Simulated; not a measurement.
# Ag2Ba2Te2, a composed functional: a self-consistent calculation at fixed positions

Program: an electronic-structure code (development build), plane waves with its own PAW datasets. The cell is a known structure type with other elements put in, at an estimated volume. It was generated, and needn't be a real material.

## Input

Lengths are in Å, energies in eV and positions fractional. Keys for the starting density, mixing and convergence are left out.

```yaml
crystal:
  lattice:
    - [2.29823, 3.980648, 0.0]
    - [-2.29823, 3.980648, 0.0]
    - [0.0, 0.0, 10.254434]
  atoms:
    - { symbol: Ag, position: [0.3333, 0.3334, 0.75] }
    - { symbol: Ag, position: [0.6666, 0.6667, 0.25] }
    - { symbol: Ba, position: [0.0, 0.0, 0.0] }
    - { symbol: Ba, position: [0.0, 0.0, 0.5] }
    - { symbol: Te, position: [0.3333, 0.3334, 0.25] }
    - { symbol: Te, position: [0.6666, 0.6667, 0.75] }
kpoints:
  mp_grid: { grid: [3, 3, 1], shift: [0, 0, 0] }
magnetization:
  spin_polarized: false
scf:
  occupations: { method: gaussian, width: 0.1057 }
hamiltonian:
  pseudopotentials: { kind: paw }
  xc: { exchange: pbesol, correlation: pbesol, exx: { coeff: 0.258 } }
basis:
  ecutwfc: 420
```

## Result

The hybrid ran on the mesh above. Its free energy and density were then corrected to a 5×5×2 mesh, by adding the change that a PBEsol run showed between the two meshes.

- Free energy: -40734.1270 eV per cell, -6789.0212 eV per atom (its zero depends on the PAW datasets)
- Valence electrons: 90
- k-points at the start of the run: 4
- Spin: not polarised

Electrons near each atom are the smooth valence density's integral over a sphere (radii in Å: Ag 1.40, Ba 1.40, Te 1.40). The spheres may overlap, only waves up to 11 Å⁻¹ are summed, and the values aren't ionic charges.

| Atom | Electrons |
|---|---|
| Ag 1 | 18.22 |
| Ag 2 | 18.22 |
| Ba 3 | 7.34 |
| Ba 4 | 7.34 |
| Te 5 | 14.25 |
| Te 6 | 14.25 |

Long-wave Fourier components of the smooth valence density, as its integral over the cell times exp(-iG·r), in electrons:

| h k l | d, Å | Re | Im |
|---|---|---|---|
| 0 0 2 | 5.127 | -45.6 | 0.00 |
| 0 1 0 | 3.981 | -16.3 | 0.01 |
| 1 0 0 | 3.981 | -16.3 | -0.01 |
| 1 1 0 | 3.981 | -16.3 | 0.00 |
| 0 1 1 | 3.711 | 5.81 | 0.00 |
| 0 1 -1 | 3.711 | -5.81 | 0.00 |
| 1 0 1 | 3.711 | 5.81 | 0.00 |
| 1 0 -1 | 3.711 | -5.81 | 0.00 |
| 1 1 1 | 3.711 | -5.84 | 0.00 |
| 1 1 -1 | 3.711 | 5.84 | 0.00 |
| 0 1 2 | 3.144 | 30.2 | -0.01 |
| 0 1 -2 | 3.144 | 30.2 | -0.01 |
| 1 0 2 | 3.144 | 30.2 | 0.01 |
| 1 0 -2 | 3.144 | 30.2 | 0.01 |

This state isn't known to be the ground state.
